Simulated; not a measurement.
# NC2H7, r2SCAN50: a self-consistent calculation at fixed positions

Program: an electronic-structure code (development build), plane waves with its own PAW datasets. The system is an isolated atom, molecule or cluster in a periodic box.

## Input

Lengths are in Å, energies in eV and positions fractional. Keys for the starting density, mixing and convergence are left out.

```yaml
crystal:
  lattice:
    - [12.612773, 0.0, 0.0]
    - [0.0, 11.528125, 0.0]
    - [0.0, 0.0, 11.54573]
  atoms:
    - { symbol: "N", position: [0.386812576, 0.526410319, 0.469785781] }
    - { symbol: C, position: [0.493512497, 0.460962804, 0.456408663] }
    - { symbol: C, position: [0.571192929, 0.52933702, 0.538964182] }
    - { symbol: H, position: [0.403858871, 0.603953995, 0.417454315] }
    - { symbol: H, position: [0.344336682, 0.470641187, 0.415742554] }
    - { symbol: H, position: [0.477852795, 0.376734331, 0.492783883] }
    - { symbol: H, position: [0.524573284, 0.462923729, 0.376159869] }
    - { symbol: H, position: [0.561140531, 0.623265669, 0.525945235] }
    - { symbol: H, position: [0.655663318, 0.496837189, 0.506833844] }
    - { symbol: H, position: [0.561734594, 0.493258709, 0.623840131] }
kpoints:
  mp_grid: { grid: [1, 1, 1], shift: [0, 0, 0] }
magnetization:
  spin_polarized: false
scf:
  occupations: { method: fermi_dirac }
hamiltonian:
  pseudopotentials: { kind: paw }
  xc: r2scan50
basis:
  ecutwfc: 500
```

## Result

- Free energy: -999.5951 eV per cell, -99.9595 eV per atom (its zero depends on the PAW datasets)
- Valence electrons: 20
- k-points at the start of the run: 1
- Spin: not polarised

Electrons near each atom are the smooth valence density's integral over a sphere (radii in Å: N 1.02, C 1.06, H 0.66). The spheres may overlap, only waves up to 11 Å⁻¹ are summed, and the values aren't ionic charges.

| Atom | Electrons |
|---|---|
| N 1 | 5.28 |
| C 2 | 4.66 |
| C 3 | 4.49 |
| H 4 | 0.84 |
| H 5 | 0.94 |
| H 6 | 0.91 |
| H 7 | 1.01 |
| H 8 | 0.87 |
| H 9 | 0.78 |
| H 10 | 0.91 |

Long-wave Fourier components of the smooth valence density, as its integral over the cell times exp(-iG·r), in electrons:

| h k l | d, Å | Re | Im |
|---|---|---|---|
| 1 0 0 | 12.613 | -16.7 | -1.52 |
| 0 0 1 | 11.546 | -18.2 | -1.68 |
| 0 1 0 | 11.528 | -18.4 | 0.76 |
| 1 0 1 | 8.516 | 13.3 | 2.81 |
| 1 0 -1 | 8.516 | 17.0 | 0.12 |
| 1 1 0 | 8.509 | 15.4 | 1.05 |
| 1 -1 0 | 8.509 | 15.1 | 1.82 |
| 0 1 1 | 8.158 | 16.3 | 0.79 |
| 0 1 -1 | 8.158 | 17.1 | -2.28 |
| 1 1 1 | 6.850 | -11.8 | -2.49 |
| 1 1 -1 | 6.850 | -16.0 | 0.52 |
| 1 -1 1 | 6.850 | -12.4 | -2.72 |
| 1 -1 -1 | 6.850 | -15.1 | -0.83 |
| 2 0 0 | 6.306 | 8.96 | 1.62 |

This state isn't known to be the ground state.
